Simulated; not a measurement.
# CaI6Pd, PBEsol: a self-consistent calculation at fixed positions

Program: an electronic-structure code (development build), plane waves with its own PAW datasets. The cell is a known structure type with other elements put in, at an estimated volume. It was generated, and needn't be a real material.

## Input

Lengths are in Å, energies in eV and positions fractional. Keys for the starting density, mixing and convergence are left out.

```yaml
crystal:
  lattice:
    - [3.670244, 6.357046, 0.0]
    - [-3.670244, 6.357046, 0.0]
    - [-3.670244, 2.119011, 6.878461]
  atoms:
    - { symbol: Ca, position: [0.5, 0.0, 0.5] }
    - { symbol: I, position: [0.249, 0.846, 0.79] }
    - { symbol: I, position: [0.905, 0.459, 0.79] }
    - { symbol: I, position: [0.636, 0.115, 0.79] }
    - { symbol: I, position: [0.751, 0.154, 0.21] }
    - { symbol: I, position: [0.095, 0.541, 0.21] }
    - { symbol: I, position: [0.364, 0.885, 0.21] }
    - { symbol: Pd, position: [0.0, 0.0, 0.0] }
kpoints:
  mp_grid: { grid: [3, 4, 3], shift: [0.5, 0.0, 0.5] }
magnetization:
  spin_polarized: false
scf:
  occupations: { method: fermi_dirac }
  lower_state_search: "off"
hamiltonian:
  pseudopotentials: { kind: paw }
  xc: pbesol
basis:
  ecutwfc: 420
```

## Result

- Free energy: -53298.1824 eV per cell, -6662.2728 eV per atom (its zero depends on the PAW datasets)
- Energy extrapolated to zero smearing: -53298.1369 eV per cell
- Valence electrons: 130
- k-points at the start of the run: 19
- Spin: not polarised

Electrons near each atom are the smooth valence density's integral over a sphere (radii in Å: Ca 1.40, I 1.40, Pd 1.40). The spheres may overlap, only waves up to 11 Å⁻¹ are summed, and the values aren't ionic charges.

| Atom | Electrons |
|---|---|
| Ca 1 | 8.36 |
| I 2 | 15.07 |
| I 3 | 15.07 |
| I 4 | 15.07 |
| I 5 | 15.07 |
| I 6 | 15.07 |
| I 7 | 15.07 |
| Pd 8 | 17.29 |

Long-wave Fourier components of the smooth valence density, as its integral over the cell times exp(-iG·r), in electrons:

| h k l | d, Å | Re | Im |
|---|---|---|---|
| 0 0 1 | 6.878 | 30.5 | 0.00 |
| 1 1 0 | 6.075 | 12.9 | 0.00 |
| 0 1 1 | 6.075 | 12.9 | 0.00 |
| 1 0 0 | 6.075 | 12.9 | 0.00 |
| 0 1 0 | 5.412 | 33.1 | 0.00 |
| 1 0 -1 | 5.412 | 33.1 | 0.00 |
| 1 1 1 | 5.412 | 33.1 | 0.00 |
| 1 1 -1 | 4.006 | 13.8 | 0.00 |
| 0 1 2 | 4.006 | 13.8 | 0.00 |
| 1 0 1 | 4.006 | 13.8 | 0.00 |
| 2 1 0 | 3.670 | -14.0 | 0.00 |
| 1 2 1 | 3.670 | -14.0 | 0.00 |
| 1 -1 -1 | 3.670 | -14.0 | 0.00 |
| 0 1 -1 | 3.462 | 6.44 | 0.00 |

This state isn't known to be the ground state.
